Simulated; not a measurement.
# Se4Al2Zn, a composed functional: a self-consistent calculation at fixed positions

Program: an electronic-structure code (development build), plane waves with its own PAW datasets. The cell is a known structure type with other elements put in, then strained and with its atoms displaced. It was generated, and needn't be a real material.

## Input

Lengths are in Å, energies in eV and positions fractional. Keys for the starting density, mixing and convergence are left out.

```yaml
crystal:
  lattice:
    - [-0.000892, 5.639674, 0.002921]
    - [5.638876, -0.000892, -0.001688]
    - [2.820561, 2.816676, -5.240217]
  atoms:
    - { symbol: Se, position: [0.419065, 0.406387, 0.721283] }
    - { symbol: Se, position: [0.587734, 0.131042, 0.268938] }
    - { symbol: Se, position: [0.873559, 0.832125, 0.742788] }
    - { symbol: Se, position: [0.126615, 0.615195, 0.264549] }
    - { symbol: Al, position: [0.757211, 0.262503, 0.493068] }
    - { symbol: Al, position: [0.50935, 0.493197, 0.997427] }
    - { symbol: Zn, position: [0.980593, 0.976447, 0.016216] }
kpoints:
  mp_grid: { grid: [4, 4, 4], shift: [0.0, 0.0, 0.0] }
magnetization:
  spin_polarized: false
scf:
  occupations: { method: fermi_dirac }
  lower_state_search: "off"
hamiltonian:
  pseudopotentials: { kind: paw }
  xc:
    exchange: { pbe: { weight: 1.0, kappa: 0.875, mu: 0.261 } }
    correlation: pbe
basis:
  ecutwfc: 420
```

## Result

- Free energy: -26396.3436 eV per cell, -3770.9062 eV per atom (its zero depends on the PAW datasets)
- Energy extrapolated to zero smearing: -26396.3436 eV per cell
- Valence electrons: 82
- k-points at the start of the run: 36
- Spin: not polarised

Electrons near each atom are the smooth valence density's integral over a sphere (radii in Å: Se 1.40, Al 1.40, Zn 1.40). The spheres may overlap, only waves up to 11 Å⁻¹ are summed, and the values aren't ionic charges.

| Atom | Electrons |
|---|---|
| Se 1 | 15.22 |
| Se 2 | 15.23 |
| Se 3 | 15.19 |
| Se 4 | 15.20 |
| Al 5 | 2.37 |
| Al 6 | 2.58 |
| Zn 7 | 11.14 |

Long-wave Fourier components of the smooth valence density, as its integral over the cell times exp(-iG·r), in electrons:

| h k l | d, Å | Re | Im |
|---|---|---|---|
| 0 0 1 | 5.241 | 4.29 | -1.14 |
| 1 0 0 | 4.969 | 4.19 | 3.37 |
| 0 1 1 | 4.967 | 4.93 | -0.41 |
| 0 1 0 | 4.965 | 2.82 | 3.29 |
| 1 0 1 | 4.964 | 5.08 | -0.58 |
| 1 -1 0 | 3.988 | 9.47 | -7.23 |
| 1 1 1 | 3.987 | 10.5 | 1.79 |
| 1 -1 -1 | 3.175 | 8.04 | -43.0 |
| 1 1 0 | 3.174 | 8.76 | 45.6 |
| 1 1 2 | 3.173 | 10.7 | -43.9 |
| 1 -1 1 | 3.172 | 11.2 | 43.6 |
| 1 0 -1 | 2.971 | 14.0 | 2.38 |
| 0 1 2 | 2.971 | 11.1 | -0.95 |
| 0 1 -1 | 2.969 | 13.2 | 6.10 |

This state isn't known to be the ground state.
